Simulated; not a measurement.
# Sn12O24, r2SCAN +U: a self-consistent calculation at fixed positions

Program: an electronic-structure code (development build), plane waves with its own PAW datasets. The cell is a crystal's, with a point defect. It was generated, and needn't be a real material.

## Input

Lengths are in Å, energies in eV and positions fractional. Keys for the starting density, mixing and convergence are left out.

```yaml
crystal:
  lattice:
    - [4.71420863, 4.71420863, 0.0]
    - [-4.71420863, 4.71420863, 0.0]
    - [0.0, 0.0, 9.33413309]
  atoms:
    - { symbol: Sn, position: [0.0, 0.010156533, 0.008636508] }
    - { symbol: Sn, position: [0.0, 0.0, 0.333333333] }
    - { symbol: Sn, position: [0.0, 0.010156533, 0.658030159] }
    - { symbol: Sn, position: [0.5, 0.5, 0.0] }
    - { symbol: Sn, position: [0.5, 0.5, 0.333333333] }
    - { symbol: Sn, position: [0.5, 0.5, 0.666666667] }
    - { symbol: Sn, position: [0.5, 0.0, 0.166666667] }
    - { symbol: Sn, position: [0.5, 0.0, 0.5] }
    - { symbol: Sn, position: [0.5, 0.0, 0.833333333] }
    - { symbol: Sn, position: [0.0, 0.5, 0.166666667] }
    - { symbol: Sn, position: [0.0, 0.5, 0.5] }
    - { symbol: Sn, position: [0.0, 0.484208703, 0.833333333] }
    - { symbol: O, position: [0.304, 0.0, 0.0] }
    - { symbol: O, position: [0.304, 0.0, 0.333333333] }
    - { symbol: O, position: [0.304, 0.0, 0.666666667] }
    - { symbol: O, position: [0.804, 0.5, 0.0] }
    - { symbol: O, position: [0.804, 0.5, 0.333333333] }
    - { symbol: O, position: [0.804, 0.5, 0.666666667] }
    - { symbol: O, position: [0.696, 0.0, 0.0] }
    - { symbol: O, position: [0.696, 0.0, 0.333333333] }
    - { symbol: O, position: [0.696, 0.0, 0.666666667] }
    - { symbol: O, position: [0.196, 0.5, 0.0] }
    - { symbol: O, position: [0.196, 0.5, 0.333333333] }
    - { symbol: O, position: [0.196, 0.5, 0.666666667] }
    - { symbol: O, position: [0.5, 0.696, 0.166666667] }
    - { symbol: O, position: [0.5, 0.696, 0.5] }
    - { symbol: O, position: [0.5, 0.696, 0.833333333] }
    - { symbol: O, position: [0.0, 0.196, 0.166666667] }
    - { symbol: O, position: [0.0, 0.196, 0.5] }
    - { symbol: O, position: [0.0, 0.196, 0.833333333] }
    - { symbol: O, position: [0.5, 0.304, 0.166666667] }
    - { symbol: O, position: [0.5, 0.304, 0.5] }
    - { symbol: O, position: [0.5, 0.304, 0.833333333] }
    - { symbol: O, position: [0.0, 0.804, 0.166666667] }
    - { symbol: O, position: [0.0, 0.804, 0.5] }
    - { symbol: O, position: [0.0, 0.804, 0.833333333], spin: 1.0 }
kpoints:
  mp_grid: { grid: [3, 3, 2], shift: [0.5, 0.5, 0.0] }
magnetization:
  spin_polarized: true
scf:
  occupations: { method: fermi_dirac }
hamiltonian:
  pseudopotentials: { kind: paw }
  xc: r2scan
  hubbard:
    projectors: all-electron-ortho-atomic
    sites: [{ species: O, l: p, u_eff: 8.92 }]
basis:
  ecutwfc: 500
total_charge: 1
```

## Result

- Free energy: -86052.9237 eV per cell, -2390.3590 eV per atom (its zero depends on the PAW datasets)
- Energy extrapolated to zero smearing: -86052.9237 eV per cell
- Valence electrons: 311
- k-points at the start of the run: 8
- Spin: collinear

Electrons near each atom are the smooth valence density's integral over a sphere (radii in Å: Sn 1.40, O 0.95). The spheres may overlap, only waves up to 11 Å⁻¹ are summed, and the values aren't ionic charges. The spin moments are the program's own, from other spheres that don't overlap.

| Atom | Electrons | Spin moment, μB |
|---|---|---|
| Sn 1 | 12.73 | 0.00 |
| Sn 2 | 12.68 | 0.00 |
| Sn 3 | 12.73 | 0.00 |
| Sn 4 | 12.68 | 0.00 |
| Sn 5 | 12.68 | 0.00 |
| Sn 6 | 12.68 | 0.00 |
| Sn 7 | 12.68 | 0.00 |
| Sn 8 | 12.68 | 0.00 |
| Sn 9 | 12.69 | 0.00 |
| Sn 10 | 12.68 | 0.00 |
| Sn 11 | 12.68 | 0.00 |
| Sn 12 | 12.74 | 0.00 |
| O 13 | 5.95 | 0.01 |
| O 14 | 5.95 | 0.00 |
| O 15 | 5.95 | 0.01 |
| O 16 | 5.95 | 0.00 |
| O 17 | 5.95 | 0.00 |
| O 18 | 5.95 | 0.00 |
| O 19 | 5.95 | 0.01 |
| O 20 | 5.95 | 0.00 |
| O 21 | 5.95 | 0.01 |
| O 22 | 5.95 | 0.00 |
| O 23 | 5.95 | 0.00 |
| O 24 | 5.95 | 0.00 |
| O 25 | 5.95 | 0.00 |
| O 26 | 5.95 | 0.00 |
| O 27 | 5.95 | 0.00 |
| O 28 | 6.00 | 0.00 |
| O 29 | 6.00 | 0.00 |
| O 30 | 5.98 | 0.00 |
| O 31 | 5.95 | 0.00 |
| O 32 | 5.95 | 0.00 |
| O 33 | 5.95 | 0.00 |
| O 34 | 5.96 | 0.00 |
| O 35 | 5.96 | 0.00 |
| O 36 | 5.58 | 0.86 |

Long-wave Fourier components of the smooth valence density, as its integral over the cell times exp(-iG·r), in electrons:

| h k l | d, Å | Re | Im |
|---|---|---|---|
| 0 0 1 | 9.334 | -0.74 | -1.28 |
| 0 1 0 | 6.667 | -0.14 | -2.89 |
| 1 0 0 | 6.667 | -0.36 | 0.00 |
| 0 1 1 | 5.425 | 1.20 | -2.01 |
| 0 1 -1 | 5.425 | -2.34 | -0.04 |
| 1 0 1 | 5.425 | -0.68 | -1.18 |
| 1 0 -1 | 5.425 | -0.68 | 1.18 |
| 1 1 0 | 4.714 | -0.10 | -2.62 |
| 1 -1 0 | 4.714 | -0.10 | 2.62 |
| 0 0 2 | 4.667 | 1.12 | -1.93 |
| 1 1 1 | 4.208 | 1.09 | -1.81 |
| 1 1 -1 | 4.208 | -2.11 | -0.04 |
| 1 -1 1 | 4.208 | -2.11 | 0.04 |
| 1 -1 -1 | 4.208 | 1.09 | 1.81 |

This state isn't known to be the ground state.
